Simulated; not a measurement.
# ReRh2P2, a composed functional: a self-consistent calculation at fixed positions

Program: an electronic-structure code (development build), plane waves with its own PAW datasets. The cell is a known structure type with other elements put in, then strained and with its atoms displaced. It was generated, and needn't be a real material.

## Input

Lengths are in Å, energies in eV and positions fractional. Keys for the starting density, mixing and convergence are left out.

```yaml
crystal:
  lattice:
    - [0.029851, 3.450445, 0.009135]
    - [3.488711, 0.029851, 0.015827]
    - [1.732823, 1.724877, -5.860262]
  atoms:
    - { symbol: Re, position: [0.985183, 0.008312, 0.008176] }
    - { symbol: Rh, position: [0.746674, 0.220785, 0.494831] }
    - { symbol: Rh, position: [0.264345, 0.768314, 0.487122] }
    - { symbol: P, position: [0.365955, 0.358664, 0.277998] }
    - { symbol: P, position: [0.649497, 0.650865, 0.722871] }
kpoints:
  mp_grid: { grid: [4, 4, 2], shift: [0, 0, 0] }
magnetization:
  spin_polarized: false
scf:
  occupations: { method: fermi_dirac, width: 0.053 }
hamiltonian:
  pseudopotentials: { kind: paw }
  xc: { preset: r2scan0, exx: 0.143 }
basis:
  ecutwfc: 500
```

## Result

The hybrid ran on the mesh above. Its free energy and density were then corrected to a 5×5×3 mesh, by adding the change that an r2SCAN run showed between the two meshes.

- Free energy: -25220.4857 eV per cell, -5044.0971 eV per atom (its zero depends on the PAW datasets)
- Valence electrons: 59
- k-points at the start of the run: 20
- Spin: not polarised

Electrons near each atom are the smooth valence density's integral over a sphere (radii in Å: Re 1.40, Rh 1.40, P 1.39). The spheres may overlap, only waves up to 11 Å⁻¹ are summed, and the values aren't ionic charges.

| Atom | Electrons |
|---|---|
| Re 1 | 13.14 |
| Rh 2 | 17.72 |
| Rh 3 | 17.70 |
| P 4 | 6.05 |
| P 5 | 5.64 |

Long-wave Fourier components of the smooth valence density, as its integral over the cell times exp(-iG·r), in electrons:

| h k l | d, Å | Re | Im |
|---|---|---|---|
| 0 0 1 | 5.872 | -18.5 | -2.34 |
| 0 1 0 | 3.352 | 9.95 | -0.28 |
| 0 1 1 | 3.336 | 3.16 | -1.13 |
| 1 0 0 | 3.315 | 4.98 | 1.04 |
| 1 0 1 | 3.306 | 6.91 | 0.54 |
| 0 0 2 | 2.936 | 25.9 | 1.58 |
| 0 1 -1 | 2.616 | 5.89 | 0.02 |
| 1 0 -1 | 2.595 | 10.4 | 0.78 |
| 0 1 2 | 2.593 | 10.7 | -0.87 |
| 1 0 2 | 2.582 | 8.75 | -0.19 |
| 1 1 1 | 2.474 | -9.19 | -1.24 |
| 1 -1 0 | 2.432 | -9.37 | 2.09 |
| 1 1 0 | 2.288 | 21.2 | 0.31 |
| 1 1 2 | 2.272 | 21.2 | 1.46 |

This state isn't known to be the ground state.
